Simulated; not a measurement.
# Ta4Co2, a composed functional: a self-consistent calculation at fixed positions

Program: an electronic-structure code (development build), plane waves with its own PAW datasets. The cell is a known structure type with other elements put in, then strained and with its atoms displaced. It was generated, and needn't be a real material.

## Input

Lengths are in Å, energies in eV and positions fractional. Keys for the starting density, mixing and convergence are left out.

```yaml
crystal:
  lattice:
    - [-0.124692, 0.011979, 4.89197]
    - [2.973786, -2.999225, 2.35885]
    - [3.208518, 3.109266, -2.517845]
  atoms:
    - { symbol: Ta, position: [0.652806, 0.472135, 0.811191] }
    - { symbol: Ta, position: [0.169074, 0.209283, 0.479006] }
    - { symbol: Ta, position: [0.336982, 0.513834, 0.22077] }
    - { symbol: Ta, position: [0.858586, 0.841463, 0.52868] }
    - { symbol: Co, position: [0.258774, 0.01569, 0.993169] }
    - { symbol: Co, position: [0.747269, 0.971598, 0.982076] }
kpoints:
  mp_grid: { grid: [5, 4, 4], shift: [0.0, 0.0, 0.0] }
magnetization:
  spin_polarized: false
scf:
  occupations: { method: fermi_dirac }
  lower_state_search: "off"
hamiltonian:
  pseudopotentials: { kind: paw }
  xc: { exchange: r2scan, correlation: pbe }
basis:
  ecutwfc: 500
```

## Result

- Free energy: -50030.4391 eV per cell, -8338.4065 eV per atom (its zero depends on the PAW datasets)
- Energy extrapolated to zero smearing: -50030.3493 eV per cell
- Valence electrons: 86
- k-points at the start of the run: 42
- Spin: not polarised

Electrons near each atom are the smooth valence density's integral over a sphere (radii in Å: Ta 1.40, Co 1.39). The spheres may overlap, only waves up to 11 Å⁻¹ are summed, and the values aren't ionic charges.

| Atom | Electrons |
|---|---|
| Ta 1 | 11.41 |
| Ta 2 | 11.36 |
| Ta 3 | 11.35 |
| Ta 4 | 11.33 |
| Co 5 | 17.33 |
| Co 6 | 17.34 |

Long-wave Fourier components of the smooth valence density, as its integral over the cell times exp(-iG·r), in electrons:

| h k l | d, Å | Re | Im |
|---|---|---|---|
| 0 0 1 | 4.426 | 16.1 | 2.21 |
| 0 1 0 | 4.269 | 18.0 | -0.84 |
| 1 0 -1 | 3.931 | 3.79 | 1.96 |
| 1 0 0 | 3.830 | -0.82 | -1.11 |
| 1 1 -1 | 3.807 | -2.18 | -3.85 |
| 1 1 0 | 3.740 | -2.63 | 2.87 |
| 0 1 1 | 3.087 | 15.8 | 4.47 |
| 0 1 -1 | 3.059 | 16.7 | -1.27 |
| 1 0 -2 | 2.474 | 12.4 | 1.85 |
| 2 1 -1 | 2.443 | -3.10 | 0.75 |
| 1 1 -2 | 2.435 | -18.6 | -0.73 |
| 1 -1 -1 | 2.424 | -13.8 | -1.97 |
| 1 0 1 | 2.399 | -17.1 | 1.26 |
| 1 -1 0 | 2.393 | 15.7 | 0.46 |

This state isn't known to be the ground state.
